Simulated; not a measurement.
# ErO4Tl2Cl, a composed functional: a self-consistent calculation at fixed positions

Program: an electronic-structure code (development build), plane waves with its own PAW datasets. The cell is a known structure type with other elements put in, at an estimated volume. It was generated, and needn't be a real material.

## Input

Lengths are in Å, energies in eV and positions fractional. Keys for the starting density, mixing and convergence are left out.

```yaml
crystal:
  lattice:
    - [3.773519, 0.0, 0.0]
    - [0.0, 3.773519, 0.0]
    - [0.0, 0.0, 8.720361]
  atoms:
    - { symbol: Er, position: [0.0, 0.0, 0.0] }
    - { symbol: O, position: [0.5, 0.0, 0.848] }
    - { symbol: O, position: [0.0, 0.5, 0.848] }
    - { symbol: O, position: [0.5, 0.0, 0.152] }
    - { symbol: O, position: [0.0, 0.5, 0.152] }
    - { symbol: Tl, position: [0.5, 0.5, 0.7196] }
    - { symbol: Tl, position: [0.5, 0.5, 0.2804] }
    - { symbol: Cl, position: [0.0, 0.0, 0.5] }
kpoints:
  mp_grid: { grid: [5, 5, 2], shift: [0.5, 0.5, 0.5] }
magnetization:
  spin_polarized: false
scf:
  occupations: { method: fermi_dirac, width: 0.136 }
  lower_state_search: "off"
hamiltonian:
  pseudopotentials: { kind: paw }
  xc: { exchange: { b88: 0.57, rpbe: 0.43 }, correlation: lyp }
basis:
  ecutwfc: 420
```

## Result

- Free energy: -38382.2669 eV per cell, -4797.7834 eV per atom (its zero depends on the PAW datasets)
- Energy extrapolated to zero smearing: -38381.9026 eV per cell
- Valence electrons: 79
- k-points at the start of the run: 6
- Spin: not polarised

Electrons near each atom are the smooth valence density's integral over a sphere (radii in Å: Er 1.40, O 0.95, Tl 1.40, Cl 1.28). The spheres may overlap, only waves up to 11 Å⁻¹ are summed, and the values aren't ionic charges.

| Atom | Electrons |
|---|---|
| Er 1 | 20.13 |
| O 2 | 5.67 |
| O 3 | 5.67 |
| O 4 | 5.67 |
| O 5 | 5.67 |
| Tl 6 | 11.32 |
| Tl 7 | 11.32 |
| Cl 8 | 6.15 |

Long-wave Fourier components of the smooth valence density, as its integral over the cell times exp(-iG·r), in electrons:

| h k l | d, Å | Re | Im |
|---|---|---|---|
| 0 0 1 | 8.720 | 23.1 | 0.00 |
| 0 0 2 | 4.360 | -1.72 | 0.00 |
| 0 1 0 | 3.773 | 4.28 | 0.00 |
| 1 0 0 | 3.773 | 4.28 | 0.00 |
| 0 1 1 | 3.463 | 14.6 | 0.00 |
| 0 1 -1 | 3.463 | 14.6 | 0.00 |
| 1 0 1 | 3.463 | 14.6 | 0.00 |
| 1 0 -1 | 3.463 | 14.6 | 0.00 |
| 0 0 3 | 2.907 | 1.05 | 0.00 |
| 0 1 2 | 2.853 | 29.4 | 0.00 |
| 0 1 -2 | 2.853 | 29.4 | 0.00 |
| 1 0 2 | 2.853 | 29.4 | 0.00 |
| 1 0 -2 | 2.853 | 29.4 | 0.00 |
| 1 1 0 | 2.668 | 11.7 | 0.00 |

This state isn't known to be the ground state.
